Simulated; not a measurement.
# Pd3S4Cs2, PBEsol: a self-consistent calculation at fixed positions

Program: an electronic-structure code (development build), plane waves with its own PAW datasets. The cell is a known structure type with other elements put in, at an estimated volume. It was generated, and needn't be a real material.

## Input

Lengths are in Å, energies in eV and positions fractional. Keys for the starting density, mixing and convergence are left out.

```yaml
crystal:
  lattice:
    - [-5.48874144, 0.0, 3.22956324]
    - [5.48874144, 0.0, 3.22956324]
    - [0.0, 6.87356143, 3.22956324]
  atoms:
    - { symbol: Pd, position: [0.0, 0.0, 0.0] }
    - { symbol: S, position: [0.719, 0.049, 0.232] }
    - { symbol: S, position: [0.281, 0.951, 0.768] }
    - { symbol: S, position: [0.951, 0.281, 0.768] }
    - { symbol: S, position: [0.049, 0.719, 0.232] }
    - { symbol: Pd, position: [0.0, 0.5, 0.0] }
    - { symbol: Pd, position: [0.5, 0.0, 0.0] }
    - { symbol: Cs, position: [0.658, 0.658, 0.684] }
    - { symbol: Cs, position: [0.342, 0.342, 0.316] }
kpoints:
  mp_grid: { grid: [4, 4, 3], shift: [0.5, 0.5, 0.5] }
magnetization:
  spin_polarized: false
scf:
  occupations: { method: fermi_dirac, width: 0.0191 }
  lower_state_search: "off"
hamiltonian:
  pseudopotentials: { kind: paw }
  xc: pbesol
basis:
  ecutwfc: 420
```

## Result

- Free energy: -35437.7634 eV per cell, -3937.5293 eV per atom (its zero depends on the PAW datasets)
- Energy extrapolated to zero smearing: -35437.7634 eV per cell
- Valence electrons: 96
- k-points at the start of the run: 16
- Spin: not polarised

Electrons near each atom are the smooth valence density's integral over a sphere (radii in Å: Pd 1.40, S 1.32, Cs 1.40). The spheres may overlap, only waves up to 11 Å⁻¹ are summed, and the values aren't ionic charges.

| Atom | Electrons |
|---|---|
| Pd 1 | 17.36 |
| S 2 | 5.27 |
| S 3 | 5.27 |
| S 4 | 5.27 |
| S 5 | 5.27 |
| Pd 6 | 17.28 |
| Pd 7 | 17.28 |
| Cs 8 | 6.68 |
| Cs 9 | 6.68 |

Long-wave Fourier components of the smooth valence density, as its integral over the cell times exp(-iG·r), in electrons:

| h k l | d, Å | Re | Im |
|---|---|---|---|
| 0 0 1 | 6.874 | 46.0 | 0.00 |
| 1 -1 0 | 5.489 | -12.4 | 0.00 |
| 0 1 0 | 5.160 | 15.8 | 0.00 |
| 0 1 1 | 5.160 | 15.8 | 0.00 |
| 1 0 0 | 5.160 | 15.8 | 0.00 |
| 1 0 1 | 5.160 | 15.8 | 0.00 |
| 1 -1 1 | 4.289 | -19.1 | 0.00 |
| 1 -1 -1 | 4.289 | -19.1 | 0.00 |
| 0 1 2 | 3.538 | 16.9 | 0.00 |
| 0 1 -1 | 3.538 | 16.9 | 0.00 |
| 1 0 2 | 3.538 | 16.9 | 0.00 |
| 1 0 -1 | 3.538 | 16.9 | 0.00 |
| 0 0 2 | 3.437 | 20.8 | 0.00 |
| 1 1 1 | 3.230 | 6.11 | 0.00 |

This state isn't known to be the ground state.
